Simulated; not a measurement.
# Y4Eu4O8, PBE: a self-consistent calculation at fixed positions

Program: an electronic-structure code (development build), plane waves with its own PAW datasets. The cell is a known structure type with other elements put in, then strained and with its atoms displaced. It was generated, and needn't be a real material.

## Input

Lengths are in Å, energies in eV and positions fractional. Keys for the starting density, mixing and convergence are left out.

```yaml
crystal:
  lattice:
    - [-0.073353, 7.112855, 3.577253]
    - [5.322372, 0.001197, 3.57786]
    - [5.476156, 0.004167, -3.582412]
  atoms:
    - { symbol: "Y", position: [0.626287, 0.671218, 0.073875] }
    - { symbol: "Y", position: [0.384279, 0.309975, 0.945902] }
    - { symbol: Eu, position: [0.122089, 0.423844, 0.305817] }
    - { symbol: Eu, position: [0.875361, 0.548754, 0.69213] }
    - { symbol: "Y", position: [0.088364, 0.952795, 0.794816] }
    - { symbol: "Y", position: [0.921645, 0.046362, 0.215979] }
    - { symbol: O, position: [0.6309, 0.936182, 0.281381] }
    - { symbol: O, position: [0.623655, 0.432996, 0.857794] }
    - { symbol: O, position: [0.361636, 0.069333, 0.725984] }
    - { symbol: O, position: [0.373655, 0.561037, 0.142759] }
    - { symbol: Eu, position: [0.613919, 0.183902, 0.562406] }
    - { symbol: Eu, position: [0.376551, 0.814991, 0.438423] }
    - { symbol: O, position: [0.130817, 0.163065, 0.051111] }
    - { symbol: O, position: [0.121956, 0.709857, 0.587369] }
    - { symbol: O, position: [0.867054, 0.84937, 0.952602] }
    - { symbol: O, position: [0.869549, 0.285185, 0.410881] }
kpoints:
  mp_grid: { grid: [3, 4, 3], shift: [0.0, 0.0, 0.5] }
magnetization:
  spin_polarized: false
scf:
  occupations: { method: fermi_dirac }
  lower_state_search: "off"
hamiltonian:
  pseudopotentials: { kind: paw }
  xc: pbe
basis:
  ecutwfc: 420
```

## Result

- Free energy: -54996.8564 eV per cell, -3437.3035 eV per atom (its zero depends on the PAW datasets)
- Energy extrapolated to zero smearing: -54995.2431 eV per cell
- Valence electrons: 160
- k-points at the start of the run: 19
- Spin: not polarised

Electrons near each atom are the smooth valence density's integral over a sphere (radii in Å: Y 1.40, Eu 1.40, O 0.95). The spheres may overlap, only waves up to 11 Å⁻¹ are summed, and the values aren't ionic charges.

| Atom | Electrons |
|---|---|
| Y 1 | 8.84 |
| Y 2 | 8.86 |
| Eu 3 | 14.83 |
| Eu 4 | 14.82 |
| Y 5 | 8.91 |
| Y 6 | 8.96 |
| O 7 | 5.56 |
| O 8 | 5.58 |
| O 9 | 5.56 |
| O 10 | 5.58 |
| Eu 11 | 14.81 |
| Eu 12 | 14.83 |
| O 13 | 5.61 |
| O 14 | 5.60 |
| O 15 | 5.59 |
| O 16 | 5.62 |

Long-wave Fourier components of the smooth valence density, as its integral over the cell times exp(-iG·r), in electrons:

| h k l | d, Å | Re | Im |
|---|---|---|---|
| 1 0 0 | 7.114 | 2.09 | -0.53 |
| 0 0 1 | 5.553 | -9.77 | -1.28 |
| 1 0 -1 | 5.548 | 10.2 | 0.07 |
| 0 1 0 | 5.457 | -1.95 | -3.21 |
| 1 1 0 | 5.456 | -2.15 | -2.19 |
| 0 1 1 | 5.398 | -3.73 | -0.46 |
| 1 1 1 | 4.302 | -2.53 | 1.07 |
| 1 -1 -1 | 4.298 | 1.49 | 1.77 |
| 1 0 1 | 3.730 | -6.58 | -0.26 |
| 2 0 -1 | 3.725 | 6.55 | 0.23 |
| 1 -1 0 | 3.699 | -6.77 | -1.11 |
| 2 1 0 | 3.698 | -8.20 | -2.02 |
| 1 1 -1 | 3.580 | 2.87 | 0.11 |
| 2 0 0 | 3.557 | 6.90 | -0.41 |

This state isn't known to be the ground state.
